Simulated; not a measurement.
# Ga8Zr4, PBEsol: a self-consistent calculation at fixed positions

Program: an electronic-structure code (development build), plane waves with its own PAW datasets. The cell is a known structure type with other elements put in, then strained and with its atoms displaced. It was generated, and needn't be a real material.

## Input

Lengths are in Å, energies in eV and positions fractional. Keys for the starting density, mixing and convergence are left out.

```yaml
crystal:
  lattice:
    - [0.002562, 3.960959, -0.059656]
    - [4.031436, 0.002562, -0.019512]
    - [2.078356, 2.169353, -12.431101]
  atoms:
    - { symbol: Ga, position: [0.230872, 0.251845, 0.492288] }
    - { symbol: Ga, position: [0.978085, 0.486529, 0.020542] }
    - { symbol: Ga, position: [0.499356, 0.01722, 0.004897] }
    - { symbol: Ga, position: [0.7299, 0.742265, 0.497948] }
    - { symbol: Ga, position: [0.478298, 0.415068, 0.16944] }
    - { symbol: Ga, position: [0.164266, 0.625416, 0.684941] }
    - { symbol: Ga, position: [0.275019, 0.834312, 0.321209] }
    - { symbol: Ga, position: [0.563489, 0.611458, 0.831032] }
    - { symbol: Zr, position: [0.102826, 0.98194, 0.871372] }
    - { symbol: Zr, position: [0.842729, 0.419608, 0.349666] }
    - { symbol: Zr, position: [0.628568, 0.124158, 0.650949] }
    - { symbol: Zr, position: [0.838871, 0.973173, 0.135134] }
kpoints:
  mp_grid: { grid: [5, 5, 2], shift: [0.5, 0.0, 0.5] }
magnetization:
  spin_polarized: false
scf:
  occupations: { method: fermi_dirac, width: 0.1167 }
  lower_state_search: "off"
hamiltonian:
  pseudopotentials: { kind: paw }
  xc: pbesol
basis:
  ecutwfc: 420
```

## Result

- Free energy: -46461.1648 eV per cell, -3871.7637 eV per atom (its zero depends on the PAW datasets)
- Energy extrapolated to zero smearing: -46461.0513 eV per cell
- Valence electrons: 152
- k-points at the start of the run: 25
- Spin: not polarised

Electrons near each atom are the smooth valence density's integral over a sphere (radii in Å: Ga 1.40, Zr 1.40). The spheres may overlap, only waves up to 11 Å⁻¹ are summed, and the values aren't ionic charges.

| Atom | Electrons |
|---|---|
| Ga 1 | 12.23 |
| Ga 2 | 12.62 |
| Ga 3 | 12.57 |
| Ga 4 | 12.30 |
| Ga 5 | 12.47 |
| Ga 6 | 12.20 |
| Ga 7 | 12.32 |
| Ga 8 | 12.34 |
| Zr 9 | 10.41 |
| Zr 10 | 10.40 |
| Zr 11 | 10.18 |
| Zr 12 | 10.71 |

Long-wave Fourier components of the smooth valence density, as its integral over the cell times exp(-iG·r), in electrons:

| h k l | d, Å | Re | Im |
|---|---|---|---|
| 0 0 1 | 12.387 | 3.81 | -2.90 |
| 0 0 2 | 6.193 | 10.7 | -1.55 |
| 0 0 3 | 4.129 | 1.08 | -7.34 |
| 0 1 1 | 3.985 | -3.40 | -0.77 |
| 0 1 0 | 3.973 | -5.27 | 8.69 |
| 1 0 1 | 3.929 | -0.32 | 4.11 |
| 1 0 0 | 3.892 | -7.00 | -1.08 |
| 0 1 2 | 3.637 | -3.07 | -9.47 |
| 1 0 2 | 3.613 | 14.5 | 12.2 |
| 0 1 -1 | 3.609 | 11.6 | -1.33 |
| 1 0 -1 | 3.529 | -6.36 | 4.96 |
| 0 1 3 | 3.142 | 3.87 | 12.1 |
| 1 0 3 | 3.140 | 17.9 | -15.9 |
| 0 1 -2 | 3.112 | 19.7 | -11.3 |

This state isn't known to be the ground state.
